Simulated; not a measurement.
# PbCa3, r2SCAN: a self-consistent calculation at fixed positions

Program: an electronic-structure code (development build), plane waves with its own PAW datasets. The cell is a crystal's, with a point defect. It was generated, and needn't be a real material.

## Input

Lengths are in Å, energies in eV and positions fractional. Keys for the starting density, mixing and convergence are left out.

```yaml
crystal:
  lattice:
    - [4.663248, -0.060144, 0.029891]
    - [-0.060144, 4.709071, -0.005429]
    - [0.029891, -0.005429, 4.766049]
  atoms:
    - { symbol: Pb, position: [0.909732, 0.095334, 0.021581] }
    - { symbol: Ca, position: [0.028518, 0.540119, 0.461801] }
    - { symbol: Ca, position: [0.472892, 0.932969, 0.584319] }
    - { symbol: Ca, position: [0.4423, 0.488052, 0.067104] }
kpoints:
  mp_grid: { grid: [4, 4, 4], shift: [0.0, 0.0, 0.5] }
magnetization:
  spin_polarized: false
scf:
  occupations: { method: fermi_dirac }
  lower_state_search: "off"
hamiltonian:
  pseudopotentials: { kind: paw }
  xc: r2scan
basis:
  ecutwfc: 500
```

## Result

- Free energy: -17385.4122 eV per cell, -4346.3530 eV per atom (its zero depends on the PAW datasets)
- Energy extrapolated to zero smearing: -17385.4036 eV per cell
- Valence electrons: 44
- k-points at the start of the run: 32
- Spin: not polarised

Electrons near each atom are the smooth valence density's integral over a sphere (radii in Å: Pb 1.40, Ca 1.40). The spheres may overlap, only waves up to 11 Å⁻¹ are summed, and the values aren't ionic charges.

| Atom | Electrons |
|---|---|
| Pb 1 | 12.31 |
| Ca 2 | 8.61 |
| Ca 3 | 8.56 |
| Ca 4 | 8.63 |

Long-wave Fourier components of the smooth valence density, as its integral over the cell times exp(-iG·r), in electrons:

| h k l | d, Å | Re | Im |
|---|---|---|---|
| 0 0 1 | 4.766 | 3.68 | -2.52 |
| 0 1 0 | 4.708 | 0.88 | -1.76 |
| 1 0 0 | 4.662 | 1.92 | 0.51 |
| 1 -1 0 | 3.356 | -2.67 | 10.5 |
| 1 0 1 | 3.354 | 1.31 | 1.35 |
| 0 1 -1 | 3.353 | 4.14 | -14.4 |
| 0 1 1 | 3.346 | 0.71 | -2.99 |
| 1 0 -1 | 3.312 | 1.32 | 7.48 |
| 1 1 0 | 3.271 | 3.37 | 1.46 |
| 1 -1 1 | 2.758 | 17.1 | 3.11 |
| 1 -1 -1 | 2.730 | 15.5 | 10.3 |
| 1 1 1 | 2.706 | 21.5 | -1.65 |
| 1 1 -1 | 2.688 | 15.9 | 5.90 |
| 0 0 2 | 2.383 | 14.6 | -6.77 |

This state isn't known to be the ground state.
